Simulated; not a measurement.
# N4Be4Ca2, r2SCAN: a self-consistent calculation at fixed positions

Program: an electronic-structure code (development build), plane waves with its own PAW datasets. The cell is disordered. It was generated, and needn't be a real material.

## Input

Lengths are in Å, energies in eV and positions fractional. Keys for the starting density, mixing and convergence are left out.

```yaml
crystal:
  lattice:
    - [4.91809, 1.614043, -1.415637]
    - [-0.833874, 4.872958, 0.466729]
    - [0.464003, 0.237192, 4.648255]
  atoms:
    - { symbol: "N", position: [0.859894, 0.508365, 0.861166] }
    - { symbol: "N", position: [0.2593, 0.944855, 0.16923] }
    - { symbol: "N", position: [0.457922, 0.357753, 0.674561] }
    - { symbol: "N", position: [0.655373, 0.722659, 0.382964] }
    - { symbol: Be, position: [0.178517, 0.149413, 0.744297] }
    - { symbol: Be, position: [0.958021, 0.458064, 0.419365] }
    - { symbol: Be, position: [0.071749, 0.760379, 0.676384] }
    - { symbol: Be, position: [0.470181, 0.75156, 0.700622] }
    - { symbol: Ca, position: [0.79135, 0.025276, 0.998103] }
    - { symbol: Ca, position: [0.349813, 0.445218, 0.145212] }
kpoints:
  mp_grid: { grid: [4, 4, 4], shift: [0.5, 0.0, 0.5] }
magnetization:
  spin_polarized: false
scf:
  occupations: { method: fermi_dirac }
  lower_state_search: "off"
hamiltonian:
  pseudopotentials: { kind: paw }
  xc: r2scan
basis:
  ecutwfc: 500
```

## Result

- Free energy: -5549.7880 eV per cell, -554.9788 eV per atom (its zero depends on the PAW datasets)
- Energy extrapolated to zero smearing: -5549.7274 eV per cell
- Valence electrons: 48
- k-points at the start of the run: 32
- Spin: not polarised

Electrons near each atom are the smooth valence density's integral over a sphere (radii in Å: N 1.02, Be 1.31, Ca 1.40). The spheres may overlap, only waves up to 11 Å⁻¹ are summed, and the values aren't ionic charges.

| Atom | Electrons |
|---|---|
| N 1 | 4.57 |
| N 2 | 4.50 |
| N 3 | 4.66 |
| N 4 | 4.58 |
| Be 5 | 2.05 |
| Be 6 | 1.75 |
| Be 7 | 1.90 |
| Be 8 | 1.92 |
| Ca 9 | 8.60 |
| Ca 10 | 8.70 |

Long-wave Fourier components of the smooth valence density, as the integral over the cell of the density times exp(-iG·r), in electrons:

| h k l | d, Å | Re | Im |
|---|---|---|---|
| 1 0 0 | 5.249 | -5.16 | 0.98 |
| 0 1 0 | 4.878 | -3.77 | -0.14 |
| 0 0 1 | 4.570 | 9.77 | -2.61 |
| 1 1 0 | 3.850 | 1.31 | 5.51 |
| 1 0 -1 | 3.787 | 9.13 | -1.99 |
| 0 1 1 | 3.611 | 7.85 | -5.48 |
| 1 -1 0 | 3.349 | 8.28 | 2.36 |
| 1 0 1 | 3.184 | -1.90 | 4.02 |
| 0 1 -1 | 3.114 | -0.07 | -0.80 |
| 1 -1 -1 | 3.024 | -6.37 | 7.49 |
| 1 1 -1 | 2.960 | 4.24 | 6.25 |
| 1 1 1 | 2.929 | 2.91 | 5.11 |
| 2 0 0 | 2.625 | -7.45 | 9.05 |
| 2 0 -1 | 2.468 | -6.38 | 2.28 |

This state isn't known to be the ground state.
